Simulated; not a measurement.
# PbTiS3, PBE +U with spin-orbit coupling: a self-consistent calculation at fixed positions

Program: an electronic-structure code (development build), plane waves with its own PAW datasets. The cell is a known structure type with other elements put in, at an estimated volume. It was generated, and needn't be a real material.

## Input

Lengths are in Å, energies in eV and positions fractional. Keys for the starting density, mixing and convergence are left out.

```yaml
crystal:
  lattice:
    - [4.623471, 0.0, 0.0]
    - [0.0, 4.623471, 0.0]
    - [0.0, 0.0, 4.715885]
  atoms:
    - { symbol: Pb, position: [0.0, 0.0, 0.0] }
    - { symbol: Ti, position: [0.5, 0.5, 0.523], spin: 1, spin_axis: [0.0, 0.0, 1.0] }
    - { symbol: S, position: [0.5, 0.5, 0.066] }
    - { symbol: S, position: [0.5, 0.0, 0.567] }
    - { symbol: S, position: [0.0, 0.5, 0.567] }
kpoints:
  mp_grid: { grid: [4, 4, 4], shift: [0.0, 0.0, 0.0] }
magnetization:
  noncollinear: true
  spin_orbit: true
scf:
  occupations: { method: fermi_dirac }
hamiltonian:
  pseudopotentials: { kind: paw_fr }
  xc: pbe
  hubbard:
    projectors: all-electron-ortho-atomic
    sites: [{ species: Ti, l: d, u_eff: 5.15 }]
basis:
  ecutwfc: 420
```

## Result

- Free energy: -17149.5436 eV per cell, -3429.9087 eV per atom (its zero depends on the PAW datasets)
- Energy extrapolated to zero smearing: -17149.5323 eV per cell
- Valence electrons: 44
- k-points at the start of the run: 18
- Spin: spinor wavefunctions, with every site's spin moment under 0.01 μB

Electrons near each atom are the smooth valence density's integral over a sphere (radii in Å: Pb 1.40, Ti 1.40, S 1.32). The spheres may overlap, only waves up to 11 Å⁻¹ are summed, and the values aren't ionic charges.

| Atom | Electrons |
|---|---|
| Pb 1 | 11.76 |
| Ti 2 | 11.35 |
| S 3 | 5.49 |
| S 4 | 5.48 |
| S 5 | 5.48 |

Eigenvalues of the Hubbard occupation matrices (spin and orbital together):

- Ti 2 3d: 0.16 0.16 0.19 0.19 0.19 0.19 0.38 0.38 0.38 0.38

Long-wave Fourier components of the smooth valence density, as its integral over the cell times exp(-iG·r), in electrons:

| h k l | d, Å | Re | Im |
|---|---|---|---|
| 0 0 1 | 4.716 | -2.85 | 3.12 |
| 0 1 0 | 4.623 | -3.30 | 0.00 |
| 1 0 0 | 4.623 | -3.30 | 0.00 |
| 0 1 1 | 3.301 | 12.9 | 0.21 |
| 0 1 -1 | 3.301 | 12.9 | -0.21 |
| 1 0 1 | 3.301 | 12.9 | 0.21 |
| 1 0 -1 | 3.301 | 12.9 | -0.21 |
| 1 1 0 | 3.269 | 12.6 | 0.00 |
| 1 -1 0 | 3.269 | 12.6 | 0.00 |
| 1 1 1 | 2.687 | 6.01 | -1.77 |
| 1 1 -1 | 2.687 | 6.01 | 1.77 |
| 1 -1 1 | 2.687 | 6.01 | -1.77 |
| 1 -1 -1 | 2.687 | 6.01 | 1.77 |
| 0 0 2 | 2.358 | 14.1 | -5.11 |

This state isn't known to be the ground state.
